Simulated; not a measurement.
# Gd3Au3Ge3, RPBE: a self-consistent calculation at fixed positions

Program: an electronic-structure code (development build), plane waves with its own PAW datasets. The cell is a known structure type with other elements put in, at an estimated volume. It was generated, and needn't be a real material.

## Input

Lengths are in Å, energies in eV and positions fractional. Keys for the starting density, mixing and convergence are left out.

```yaml
crystal:
  lattice:
    - [7.110327, 0.0, 0.0]
    - [-3.555163, 6.157725, 0.0]
    - [0.0, 0.0, 4.201557]
  atoms:
    - { symbol: Gd, position: [0.41674, 0.0, 0.0] }
    - { symbol: Gd, position: [0.58326, 0.58326, 0.0] }
    - { symbol: Gd, position: [0.0, 0.41674, 0.0] }
    - { symbol: Au, position: [0.75131, 0.0, 0.5] }
    - { symbol: Au, position: [0.24869, 0.24869, 0.5] }
    - { symbol: Au, position: [0.0, 0.75131, 0.5] }
    - { symbol: Ge, position: [0.6667, 0.3333, 0.5] }
    - { symbol: Ge, position: [0.3333, 0.6667, 0.5] }
    - { symbol: Ge, position: [0.0, 0.0, 0.0] }
kpoints:
  mp_grid: { grid: [3, 3, 4], shift: [0.0, 0.0, 0.0] }
magnetization:
  spin_polarized: false
scf:
  occupations: { method: methfessel_paxton, width: 0.0261 }
  lower_state_search: "off"
hamiltonian:
  pseudopotentials: { kind: paw }
  xc: rpbe
basis:
  ecutwfc: 420
```

## Result

- Free energy: -80406.2002 eV per cell, -8934.0222 eV per atom (its zero depends on the PAW datasets)
- Energy extrapolated to zero smearing: -80406.2002 eV per cell
- Valence electrons: 153
- k-points at the start of the run: 12
- Spin: not polarised

Electrons near each atom are the smooth valence density's integral over a sphere (radii in Å: Gd 1.40, Au 1.40, Ge 1.40). The spheres may overlap, only waves up to 11 Å⁻¹ are summed, and the values aren't ionic charges.

| Atom | Electrons |
|---|---|
| Gd 1 | 15.89 |
| Gd 2 | 15.89 |
| Gd 3 | 15.89 |
| Au 4 | 17.92 |
| Au 5 | 17.92 |
| Au 6 | 17.92 |
| Ge 7 | 13.07 |
| Ge 8 | 13.07 |
| Ge 9 | 12.98 |

Long-wave Fourier components of the smooth valence density, as its integral over the cell times exp(-iG·r), in electrons:

| h k l | d, Å | Re | Im |
|---|---|---|---|
| 1 0 0 | 6.158 | 5.71 | 0.00 |
| 0 1 0 | 6.158 | 5.71 | 0.00 |
| 1 -1 0 | 6.158 | 5.69 | 0.00 |
| 0 0 1 | 4.202 | -15.6 | 0.00 |
| 1 1 0 | 3.555 | 3.96 | 4.13 |
| 1 -2 0 | 3.555 | 3.96 | 4.13 |
| 2 -1 0 | 3.555 | 3.96 | -4.13 |
| 0 1 1 | 3.471 | -1.04 | 0.00 |
| 0 1 -1 | 3.471 | -1.04 | 0.00 |
| 1 0 1 | 3.471 | -1.04 | 0.00 |
| 1 0 -1 | 3.471 | -1.04 | 0.00 |
| 1 -1 1 | 3.471 | -1.02 | 0.00 |
| 1 -1 -1 | 3.471 | -1.02 | 0.00 |
| 2 0 0 | 3.079 | 9.36 | 0.00 |

A later search on this cell and these settings reached a state 4.8 meV per atom lower, so the state above isn't the ground state.
